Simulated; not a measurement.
# Pd6Br2, a composed functional: a self-consistent calculation at fixed positions

Program: an electronic-structure code (development build), plane waves with its own PAW datasets. The cell is a known structure type with other elements put in, at an estimated volume. It was generated, and needn't be a real material.

## Input

Lengths are in Å, energies in eV and positions fractional. Keys for the starting density, mixing and convergence are left out.

```yaml
crystal:
  lattice:
    - [5.717473, 0.0, 0.0]
    - [-2.858737, 4.951481, 0.0]
    - [0.0, 0.0, 5.276878]
  atoms:
    - { symbol: Pd, position: [0.31, 0.0, 0.25] }
    - { symbol: Pd, position: [0.31, 0.31, 0.75] }
    - { symbol: Pd, position: [0.0, 0.31, 0.25] }
    - { symbol: Pd, position: [0.69, 0.0, 0.75] }
    - { symbol: Pd, position: [0.69, 0.69, 0.25] }
    - { symbol: Pd, position: [0.0, 0.69, 0.75] }
    - { symbol: Br, position: [0.0, 0.0, 0.0] }
    - { symbol: Br, position: [0.0, 0.0, 0.5] }
kpoints:
  mp_grid: { grid: [4, 4, 4], shift: [0.0, 0.0, 0.0] }
magnetization:
  spin_polarized: false
scf:
  occupations: { method: gaussian, width: 0.0824 }
  lower_state_search: "off"
hamiltonian:
  pseudopotentials: { kind: paw }
  xc: { exchange: rpbe, correlation: lda }
basis:
  ecutwfc: 420
```

## Result

- Free energy: -47837.5146 eV per cell, -5979.6893 eV per atom (its zero depends on the PAW datasets)
- Energy extrapolated to zero smearing: -47837.5056 eV per cell
- Valence electrons: 122
- k-points at the start of the run: 12
- Spin: not polarised

Electrons near each atom are the smooth valence density's integral over a sphere (radii in Å: Pd 1.40, Br 1.40). The spheres may overlap, only waves up to 11 Å⁻¹ are summed, and the values aren't ionic charges.

| Atom | Electrons |
|---|---|
| Pd 1 | 17.61 |
| Pd 2 | 17.61 |
| Pd 3 | 17.61 |
| Pd 4 | 17.61 |
| Pd 5 | 17.61 |
| Pd 6 | 17.61 |
| Br 7 | 7.87 |
| Br 8 | 7.87 |

Long-wave Fourier components of the smooth valence density, as its integral over the cell times exp(-iG·r), in electrons:

| h k l | d, Å | Re | Im |
|---|---|---|---|
| 0 1 0 | 4.952 | 17.8 | 0.00 |
| 1 0 0 | 4.952 | 17.8 | 0.00 |
| 1 -1 0 | 4.952 | 17.8 | 0.00 |
| 1 1 0 | 2.859 | -27.8 | 0.00 |
| 1 -2 0 | 2.859 | -27.8 | 0.00 |
| 2 -1 0 | 2.859 | -27.8 | 0.00 |
| 0 0 2 | 2.638 | -58.6 | 0.00 |
| 1 1 1 | 2.514 | -50.7 | 0.00 |
| 1 1 -1 | 2.514 | 50.7 | 0.00 |
| 1 -2 1 | 2.514 | -50.7 | 0.00 |
| 1 -2 -1 | 2.514 | 50.7 | 0.00 |
| 2 -1 1 | 2.514 | 50.7 | 0.00 |
| 2 -1 -1 | 2.514 | -50.7 | 0.00 |
| 0 2 0 | 2.476 | -5.85 | 0.00 |

This state isn't known to be the ground state.
